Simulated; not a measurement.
# GeI2Rh8B4, PBE: a self-consistent calculation at fixed positions

Program: an electronic-structure code (development build), plane waves with its own PAW datasets. The cell is a stack of two films. It was generated, and needn't be a real material.

## Input

Lengths are in Å, energies in eV and positions fractional. Keys for the starting density, mixing and convergence are left out.

```yaml
crystal:
  lattice:
    - [6.759882, 0.00484, 0.09261]
    - [-0.005227, -7.433587, 0.028503]
    - [0.08401, -0.023945, 6.285368]
  atoms:
    - { symbol: Ge, position: [0.834901, 0.164665, 0.167691] }
    - { symbol: I, position: [0.102071, 0.535518, 0.186014] }
    - { symbol: I, position: [0.583106, 0.861476, 0.157673] }
    - { symbol: Rh, position: [0.575189, 0.446153, 0.454208] }
    - { symbol: Rh, position: [0.810329, 0.976601, 0.608531] }
    - { symbol: Rh, position: [0.236207, 0.860408, 0.714645] }
    - { symbol: Rh, position: [0.507011, 0.326877, 0.868767] }
    - { symbol: Rh, position: [0.456654, 0.08021, 0.496582] }
    - { symbol: Rh, position: [0.927339, 0.603243, 0.556139] }
    - { symbol: Rh, position: [0.137741, 0.18721, 0.776009] }
    - { symbol: Rh, position: [0.588922, 0.685916, 0.853049] }
    - { symbol: B, position: [0.293146, 0.49951, 0.633067] }
    - { symbol: B, position: [0.106519, 0.009032, 0.413874] }
    - { symbol: B, position: [0.613009, 0.791033, 0.408831] }
    - { symbol: B, position: [0.823588, 0.298123, 0.669141] }
kpoints:
  mp_grid: { grid: [3, 3, 3], shift: [0.0, 0.0, 0.0] }
magnetization:
  spin_polarized: false
scf:
  occupations: { method: fermi_dirac }
  lower_state_search: "off"
hamiltonian:
  pseudopotentials: { kind: paw }
  xc: pbe
basis:
  ecutwfc: 420
```

## Result

- Free energy: -71149.9522 eV per cell, -4743.3301 eV per atom (its zero depends on the PAW datasets)
- Energy extrapolated to zero smearing: -71149.6598 eV per cell
- Valence electrons: 196
- k-points at the start of the run: 14
- Spin: not polarised

Electrons near each atom are the smooth valence density's integral over a sphere (radii in Å: Ge 1.40, I 1.40, Rh 1.40, B 1.15). The spheres may overlap, only waves up to 11 Å⁻¹ are summed, and the values aren't ionic charges.

| Atom | Electrons |
|---|---|
| Ge 1 | 12.43 |
| I 2 | 14.98 |
| I 3 | 15.77 |
| Rh 4 | 16.01 |
| Rh 5 | 16.08 |
| Rh 6 | 15.97 |
| Rh 7 | 15.93 |
| Rh 8 | 16.09 |
| Rh 9 | 15.95 |
| Rh 10 | 15.97 |
| Rh 11 | 16.18 |
| B 12 | 2.23 |
| B 13 | 2.22 |
| B 14 | 3.39 |
| B 15 | 2.28 |

Long-wave Fourier components of the smooth valence density, as its integral over the cell times exp(-iG·r), in electrons:

| h k l | d, Å | Re | Im |
|---|---|---|---|
| 0 1 0 | 7.433 | 5.91 | 1.02 |
| 1 0 0 | 6.758 | -20.0 | 15.0 |
| 0 0 1 | 6.284 | -24.1 | 27.7 |
| 1 -1 0 | 5.004 | 2.08 | 1.59 |
| 1 1 0 | 4.997 | -8.25 | -0.97 |
| 0 1 1 | 4.817 | -5.88 | 7.15 |
| 0 1 -1 | 4.781 | -7.62 | -11.7 |
| 1 0 1 | 4.665 | 10.7 | -9.23 |
| 1 0 -1 | 4.541 | -20.6 | -2.79 |
| 1 1 1 | 3.960 | 20.0 | 0.02 |
| 1 -1 1 | 3.943 | 29.1 | 60.1 |
| 1 -1 -1 | 3.886 | -17.8 | 1.02 |
| 1 1 -1 | 3.864 | -9.93 | -21.6 |
| 0 2 0 | 3.717 | 8.91 | -7.67 |

This state isn't known to be the ground state.
